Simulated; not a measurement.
# Cd2Au2S4Cs2, a composed functional: a self-consistent calculation at fixed positions

Program: an electronic-structure code (development build), plane waves with its own PAW datasets. The cell is strained, with displaced atoms. It was generated, and needn't be a real material.

## Input

Lengths are in Å, energies in eV and positions fractional. Keys for the starting density, mixing and convergence are left out.

```yaml
crystal:
  lattice:
    - [6.642101, 0.068236, 0.047778]
    - [3.24821, -7.155096, -0.019407]
    - [-0.043812, -0.037193, -6.129934]
  atoms:
    - { symbol: Cd, position: [0.749477, 0.002007, 0.500283] }
    - { symbol: Cd, position: [0.24865, 0.996493, 0.498322] }
    - { symbol: Au, position: [0.510509, 9.8e-05, 0.984758] }
    - { symbol: Au, position: [0.009854, 0.994609, 0.98713] }
    - { symbol: S, position: [0.608395, 0.771108, 0.721692] }
    - { symbol: S, position: [0.896539, 0.212983, 0.722014] }
    - { symbol: S, position: [0.393792, 0.204594, 0.29117] }
    - { symbol: S, position: [0.126858, 0.788502, 0.294503] }
    - { symbol: Cs, position: [0.252462, 0.496561, 0.777598] }
    - { symbol: Cs, position: [0.758941, 0.492335, 0.237306] }
kpoints:
  mp_grid: { grid: [3, 3, 3], shift: [0.0, 0.5, 0.0] }
magnetization:
  spin_polarized: false
scf:
  occupations: { method: fermi_dirac, width: 0.0173 }
  lower_state_search: "off"
hamiltonian:
  pseudopotentials: { kind: paw }
  xc: { exchange: b88, correlation: vwn5 }
basis:
  ecutwfc: 420
```

## Result

- Free energy: -58439.0206 eV per cell, -5843.9021 eV per atom (its zero depends on the PAW datasets)
- Energy extrapolated to zero smearing: -58439.0206 eV per cell
- Valence electrons: 120
- k-points at the start of the run: 14
- Spin: not polarised

Electrons near each atom are the smooth valence density's integral over a sphere (radii in Å: Cd 1.40, Au 1.40, S 1.32, Cs 1.40). The spheres may overlap, only waves up to 11 Å⁻¹ are summed, and the values aren't ionic charges.

| Atom | Electrons |
|---|---|
| Cd 1 | 18.68 |
| Cd 2 | 18.77 |
| Au 3 | 17.92 |
| Au 4 | 17.98 |
| S 5 | 5.39 |
| S 6 | 5.47 |
| S 7 | 5.39 |
| S 8 | 5.41 |
| Cs 9 | 6.70 |
| Cs 10 | 6.70 |

Long-wave Fourier components of the smooth valence density, as its integral over the cell times exp(-iG·r), in electrons:

| h k l | d, Å | Re | Im |
|---|---|---|---|
| 0 1 0 | 7.188 | 61.9 | 0.43 |
| 0 0 1 | 6.129 | -5.08 | 2.96 |
| 1 0 0 | 6.075 | 0.01 | -0.44 |
| 1 1 0 | 5.982 | 1.10 | -0.53 |
| 0 1 1 | 4.691 | -5.03 | 2.18 |
| 0 1 -1 | 4.637 | -4.55 | -1.79 |
| 1 0 -1 | 4.354 | 0.59 | 0.32 |
| 1 1 -1 | 4.298 | -0.29 | 1.00 |
| 1 0 1 | 4.277 | -0.69 | 0.04 |
| 1 1 1 | 4.264 | -1.21 | 0.59 |
| 1 -1 0 | 3.924 | -0.94 | -0.45 |
| 1 2 0 | 3.849 | 1.82 | 1.75 |
| 0 2 0 | 3.594 | 52.3 | 0.83 |
| 1 -1 -1 | 3.332 | 18.6 | -0.67 |

This state isn't known to be the ground state.
